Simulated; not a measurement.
# Mo2Pt4, PBE0: a self-consistent calculation at fixed positions

Program: an electronic-structure code (development build), plane waves with its own PAW datasets. The cell is a known structure type with other elements put in, at an estimated volume. It was generated, and needn't be a real material.

## Input

Lengths are in Å, energies in eV and positions fractional. Keys for the starting density, mixing and convergence are left out.

```yaml
crystal:
  lattice:
    - [5.670179, 0.0, 0.0]
    - [0.0, 5.670179, 0.0]
    - [0.0, 0.0, 3.231768]
  atoms:
    - { symbol: Mo, position: [0.0, 0.0, 0.0] }
    - { symbol: Mo, position: [0.5, 0.5, 0.5] }
    - { symbol: Pt, position: [0.3, 0.3, 0.0] }
    - { symbol: Pt, position: [0.2, 0.8, 0.5] }
    - { symbol: Pt, position: [0.7, 0.7, 0.0] }
    - { symbol: Pt, position: [0.8, 0.2, 0.5] }
kpoints:
  mp_grid: { grid: [2, 2, 4], shift: [0, 0, 0] }
magnetization:
  spin_polarized: false
scf:
  occupations: { method: fermi_dirac }
hamiltonian:
  pseudopotentials: { kind: paw }
  xc: pbe0
basis:
  ecutwfc: 420
```

## Result

The hybrid ran on the mesh above. Its free energy and density were then corrected to a 3×3×6 mesh, by adding the change that a PBE run showed between the two meshes.

- Free energy: -59994.7828 eV per cell, -9999.1305 eV per atom (its zero depends on the PAW datasets)
- Valence electrons: 100
- k-points at the start of the run: 9
- Spin: not polarised

Electrons near each atom are the smooth valence density's integral over a sphere (radii in Å: Mo 1.40, Pt 1.40). The spheres may overlap, only waves up to 11 Å⁻¹ are summed, and the values aren't ionic charges.

| Atom | Electrons |
|---|---|
| Mo 1 | 13.93 |
| Mo 2 | 13.93 |
| Pt 3 | 17.49 |
| Pt 4 | 17.49 |
| Pt 5 | 17.49 |
| Pt 6 | 17.49 |

Long-wave Fourier components of the smooth valence density, as its integral over the cell times exp(-iG·r), in electrons:

| h k l | d, Å | Re | Im |
|---|---|---|---|
| 1 1 0 | 4.009 | 24.5 | 0.00 |
| 1 -1 0 | 4.009 | 24.5 | 0.00 |
| 0 2 0 | 2.835 | -18.6 | 0.00 |
| 2 0 0 | 2.835 | -18.6 | 0.00 |
| 0 1 1 | 2.808 | 1.61 | 0.00 |
| 0 1 -1 | 2.808 | 1.61 | 0.00 |
| 1 0 1 | 2.808 | 1.61 | 0.00 |
| 1 0 -1 | 2.808 | 1.61 | 0.00 |
| 1 2 0 | 2.536 | 20.4 | 0.00 |
| 1 -2 0 | 2.536 | -20.4 | 0.00 |
| 2 1 0 | 2.536 | 20.4 | 0.00 |
| 2 -1 0 | 2.536 | -20.4 | 0.00 |
| 1 1 1 | 2.516 | -32.5 | 0.00 |
| 1 1 -1 | 2.516 | -32.5 | 0.00 |

This state isn't known to be the ground state.
